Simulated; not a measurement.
# Rh27La9, r2SCAN: a self-consistent calculation at fixed positions

Program: an electronic-structure code (development build), plane waves with its own PAW datasets. The cell is a slab in vacuum. It was generated, and needn't be a real material.

## Input

Lengths are in Å, energies in eV and positions fractional. Keys for the starting density, mixing and convergence are left out.

```yaml
crystal:
  lattice:
    - [5.448288, 0.0, 0.0]
    - [-0.030913, -9.365987, 0.0]
    - [0.0, 0.0, 28.70431943]
  atoms:
    - { symbol: Rh, position: [0.728635, 0.297555, 0.32605447] }
    - { symbol: Rh, position: [0.250718, 0.470214, 0.47307135] }
    - { symbol: Rh, position: [0.733246, 0.637708, 0.62313827] }
    - { symbol: Rh, position: [0.031721, 0.365229, 0.40120308] }
    - { symbol: Rh, position: [0.497521, 0.53915, 0.55118826] }
    - { symbol: Rh, position: [0.030157, 0.711188, 0.70348212] }
    - { symbol: Rh, position: [0.51246, 0.411477, 0.40207878] }
    - { symbol: Rh, position: [0.962531, 0.569119, 0.55329578] }
    - { symbol: Rh, position: [0.530067, 0.725898, 0.69584315] }
    - { symbol: Rh, position: [0.785162, 0.871333, 0.37723135] }
    - { symbol: Rh, position: [0.237759, 0.027492, 0.52475858] }
    - { symbol: Rh, position: [0.750308, 0.187443, 0.68081328] }
    - { symbol: Rh, position: [0.999489, 0.780239, 0.30222987] }
    - { symbol: Rh, position: [0.51766, 0.931876, 0.44719965] }
    - { symbol: Rh, position: [0.983939, 0.122137, 0.59656857] }
    - { symbol: Rh, position: [0.495723, 0.783192, 0.30210975] }
    - { symbol: Rh, position: [0.008364, 0.947049, 0.45251572] }
    - { symbol: Rh, position: [0.500235, 0.092991, 0.59128235] }
    - { symbol: La, position: [0.229542, 0.459678, 0.30880264] }
    - { symbol: La, position: [0.758842, 0.644001, 0.45972323] }
    - { symbol: La, position: [0.292867, 0.813064, 0.60899193] }
    - { symbol: La, position: [0.238759, 0.712741, 0.39273247] }
    - { symbol: La, position: [0.756828, 0.87576, 0.54135008] }
    - { symbol: La, position: [0.253047, 0.038823, 0.69254362] }
    - { symbol: Rh, position: [0.760906, 0.597365, 0.34763151] }
    - { symbol: Rh, position: [0.249875, 0.747085, 0.49491636] }
    - { symbol: Rh, position: [0.747348, 0.899994, 0.6491507] }
    - { symbol: Rh, position: [0.741388, 0.119354, 0.40268154] }
    - { symbol: Rh, position: [0.272323, 0.304967, 0.54609538] }
    - { symbol: Rh, position: [0.748464, 0.475803, 0.70387732] }
    - { symbol: Rh, position: [0.750095, 0.02225, 0.29612268] }
    - { symbol: Rh, position: [0.26142, 0.194713, 0.45336797] }
    - { symbol: Rh, position: [0.714128, 0.339226, 0.59584568] }
    - { symbol: La, position: [0.232571, 0.079787, 0.35335771] }
    - { symbol: La, position: [0.750512, 0.251453, 0.50172867] }
    - { symbol: La, position: [0.263348, 0.417438, 0.65501693] }
kpoints:
  mp_grid: { grid: [4, 2, 1], shift: [0.0, 0.5, 0.0] }
magnetization:
  spin_polarized: false
scf:
  occupations: { method: cold, width: 0.1495 }
  lower_state_search: "off"
hamiltonian:
  pseudopotentials: { kind: paw }
  xc: r2scan
efield:
  axis: 3
  dipole_correction: true
basis:
  ecutwfc: 500
```

## Result

- Free energy: -229598.0442 eV per cell, -6377.7234 eV per atom (its zero depends on the PAW datasets)
- Energy extrapolated to zero smearing: -229598.0652 eV per cell
- Valence electrons: 558
- k-points at the start of the run: 4
- Spin: not polarised

Electrons near each atom are the smooth valence density's integral over a sphere (radii in Å: Rh 1.40, La 1.40). The spheres may overlap, only waves up to 11 Å⁻¹ are summed, and the values aren't ionic charges.

| Atom | Electrons |
|---|---|
| Rh 1 | 16.13 |
| Rh 2 | 16.41 |
| Rh 3 | 16.43 |
| Rh 4 | 16.32 |
| Rh 5 | 16.41 |
| Rh 6 | 16.08 |
| Rh 7 | 16.29 |
| Rh 8 | 16.32 |
| Rh 9 | 16.34 |
| Rh 10 | 16.52 |
| Rh 11 | 16.51 |
| Rh 12 | 16.10 |
| Rh 13 | 16.26 |
| Rh 14 | 16.48 |
| Rh 15 | 16.33 |
| Rh 16 | 16.16 |
| Rh 17 | 16.52 |
| Rh 18 | 16.48 |
| La 19 | 8.21 |
| La 20 | 8.37 |
| La 21 | 8.39 |
| La 22 | 8.39 |
| La 23 | 8.41 |
| La 24 | 8.20 |
| Rh 25 | 16.30 |
| Rh 26 | 16.41 |
| Rh 27 | 16.39 |
| Rh 28 | 16.39 |
| Rh 29 | 16.36 |
| Rh 30 | 16.07 |
| Rh 31 | 16.07 |
| Rh 32 | 16.36 |
| Rh 33 | 16.36 |
| La 34 | 8.18 |
| La 35 | 8.26 |
| La 36 | 8.12 |

Long-wave Fourier components of the smooth valence density, as its integral over the cell times exp(-iG·r), in electrons:

| h k l | d, Å | Re | Im |
|---|---|---|---|
| 0 0 1 | 28.704 | -389 | -0.40 |
| 0 0 2 | 14.352 | 64.2 | 3.05 |
| 0 0 3 | 9.568 | 105 | -4.22 |
| 0 1 0 | 9.366 | 7.80 | 17.5 |
| 0 1 1 | 8.904 | -5.09 | -10.5 |
| 0 1 -1 | 8.904 | -7.99 | 22.6 |
| 0 1 2 | 7.844 | 1.29 | -30.2 |
| 0 1 -2 | 7.844 | 5.70 | -48.6 |
| 0 0 4 | 7.176 | -44.7 | -0.18 |
| 0 1 3 | 6.693 | 2.72 | 29.7 |
| 0 1 -3 | 6.693 | -3.07 | 22.4 |
| 0 0 5 | 5.741 | -50.3 | 6.18 |
| 0 1 4 | 5.696 | -7.35 | 36.3 |
| 0 1 -4 | 5.696 | 2.83 | 16.5 |

This state isn't known to be the ground state.
